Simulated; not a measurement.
# Si4Dy2, PBE: a self-consistent calculation at fixed positions

Program: an electronic-structure code (development build), plane waves with its own PAW datasets. The cell matches entry 1529989 of the Crystallography Open Database, at 1.034 times its volume per atom.

## Input

Lengths are in Å, energies in eV and positions fractional. Keys for the starting density, mixing and convergence are left out.

```yaml
crystal:
  lattice:
    - [1.93641019, 3.35396357, 0.0]
    - [-1.93641019, 3.35396357, 4.15595085]
    - [3.87282038, 0.0, 4.15595085]
  atoms:
    - { symbol: Si, position: [0.25, 0.4167, 0.0833], spin: 0.0 }
    - { symbol: Si, position: [0.75, 0.9167, 0.5833], spin: 0.0 }
    - { symbol: Si, position: [0.24995, 0.08335, 0.41665], spin: 0.0 }
    - { symbol: Si, position: [0.74995, 0.58335, 0.91665], spin: 0.0 }
    - { symbol: Dy, position: [0.0, 0.0, 0.0], spin: 5.0 }
    - { symbol: Dy, position: [0.5, 0.5, 0.5], spin: -5.0 }
kpoints:
  mp_grid: { grid: [5, 4, 4], shift: [0.5, 0.0, 0.0] }
magnetization:
  spin_polarized: true
scf:
  occupations: { method: fermi_dirac }
hamiltonian:
  pseudopotentials: { kind: paw }
  xc: pbe
basis:
  ecutwfc: 420
```

## Result

- Free energy: -23756.9657 eV per cell, -3959.4943 eV per atom (its zero depends on the PAW datasets)
- Energy extrapolated to zero smearing: -23756.8271 eV per cell
- Valence electrons: 56
- k-points at the start of the run: 42
- Spin: collinear
- Total spin moment of the cell: about 0.0 μB

Electrons near each atom are the smooth valence density's integral over a sphere (radii in Å: Si 1.40, Dy 1.40). The spheres may overlap, only waves up to 11 Å⁻¹ are summed, and the values aren't ionic charges. The spin moments are the program's own, from other spheres that don't overlap.

| Atom | Electrons | Spin moment, μB |
|---|---|---|
| Si 1 | 3.88 | 0.00 |
| Si 2 | 3.88 | 0.00 |
| Si 3 | 3.88 | 0.00 |
| Si 4 | 3.88 | 0.00 |
| Dy 5 | 17.93 | 4.62 |
| Dy 6 | 17.93 | -4.62 |

Long-wave Fourier components of the smooth valence density, as the integral over the cell of the density times exp(-iG·r), in electrons:

| h k l | d, Å | Re | Im |
|---|---|---|---|
| 0 1 1 | 4.156 | 22.2 | 0.00 |
| 1 1 0 | 3.354 | 24.2 | 0.00 |
| 0 1 -1 | 3.354 | 24.2 | 0.00 |
| 1 0 1 | 3.354 | 24.2 | 0.00 |
| 1 0 -1 | 2.610 | 23.9 | 0.00 |
| 1 2 1 | 2.610 | 23.9 | 0.00 |
| 0 0 2 | 2.610 | 23.9 | 0.00 |
| 0 2 0 | 2.610 | 23.9 | 0.00 |
| 1 1 2 | 2.610 | 23.9 | 0.00 |
| 1 -1 0 | 2.610 | 23.9 | 0.00 |
| 0 2 2 | 2.078 | 18.3 | 0.00 |
| 1 2 -1 | 1.936 | 16.4 | 0.00 |
| 2 1 1 | 1.936 | 16.3 | 0.00 |
| 1 -1 2 | 1.936 | 16.4 | 0.00 |

This state isn't known to be the ground state. An open f shell has many self-consistent states, and a run often ends in a higher one.
